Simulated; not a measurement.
# Ba2CaBeO6, r2SCAN: a self-consistent calculation at fixed positions

Program: an electronic-structure code (development build), plane waves with its own PAW datasets. The cell is a crystal's, with a point defect. It was generated, and needn't be a real material.

## Input

Lengths are in Å, energies in eV and positions fractional. Keys for the starting density, mixing and convergence are left out.

```yaml
crystal:
  lattice:
    - [0.083329, 4.237803, 4.072271]
    - [4.178429, -0.178593, 4.334193]
    - [4.082496, 4.403792, -0.08266]
  atoms:
    - { symbol: Ba, position: [0.218704, 0.275333, 0.254769] }
    - { symbol: Ba, position: [0.766981, 0.760453, 0.735963] }
    - { symbol: Ca, position: [0.936593, 0.012906, 0.999955] }
    - { symbol: Be, position: [0.508748, 0.497716, 0.496564] }
    - { symbol: O, position: [0.71079, 0.291306, 0.273837] }
    - { symbol: O, position: [0.266093, 0.743381, 0.276899] }
    - { symbol: O, position: [0.307567, 0.754619, 0.712316] }
    - { symbol: O, position: [0.742754, 0.250768, 0.7241] }
    - { symbol: O, position: [0.302561, 0.273744, 0.724882] }
    - { symbol: O, position: [0.752184, 0.700125, 0.263023] }
kpoints:
  mp_grid: { grid: [4, 4, 4], shift: [0.5, 0.0, 0.0] }
magnetization:
  spin_polarized: false
scf:
  occupations: { method: fermi_dirac }
  lower_state_search: "off"
hamiltonian:
  pseudopotentials: { kind: paw }
  xc: r2scan
basis:
  ecutwfc: 500
```

## Result

- Free energy: -17257.7637 eV per cell, -1725.7764 eV per atom (its zero depends on the PAW datasets)
- Energy extrapolated to zero smearing: -17257.5414 eV per cell
- Valence electrons: 68
- k-points at the start of the run: 32
- Spin: not polarised

Electrons near each atom are the smooth valence density's integral over a sphere (radii in Å: Ba 1.40, Ca 1.40, Be 1.31, O 0.95). The spheres may overlap, only waves up to 11 Å⁻¹ are summed, and the values aren't ionic charges.

| Atom | Electrons |
|---|---|
| Ba 1 | 7.33 |
| Ba 2 | 7.33 |
| Ca 3 | 8.82 |
| Be 4 | 2.58 |
| O 5 | 5.53 |
| O 6 | 5.44 |
| O 7 | 5.48 |
| O 8 | 5.56 |
| O 9 | 5.46 |
| O 10 | 5.54 |

Long-wave Fourier components of the smooth valence density, as its integral over the cell times exp(-iG·r), in electrons:

| h k l | d, Å | Re | Im |
|---|---|---|---|
| 0 1 0 | 5.099 | 1.98 | -0.59 |
| 0 0 1 | 4.941 | 0.60 | -0.17 |
| 1 1 1 | 4.836 | 0.28 | 2.67 |
| 1 0 0 | 4.703 | 2.01 | 3.60 |
| 1 0 1 | 4.399 | 7.07 | 0.67 |
| 1 1 0 | 4.232 | 7.79 | 1.61 |
| 0 1 1 | 4.086 | 8.06 | 2.79 |
| 0 1 -1 | 3.179 | 5.22 | -3.90 |
| 1 2 1 | 3.005 | 5.22 | 2.77 |
| 1 -1 0 | 2.994 | 3.65 | 1.05 |
| 1 1 2 | 2.993 | 4.42 | 2.72 |
| 2 1 1 | 2.936 | 2.87 | 3.99 |
| 1 0 -1 | 2.878 | 4.41 | 4.51 |
| 1 -1 1 | 2.697 | 3.76 | 2.46 |

This state isn't known to be the ground state.
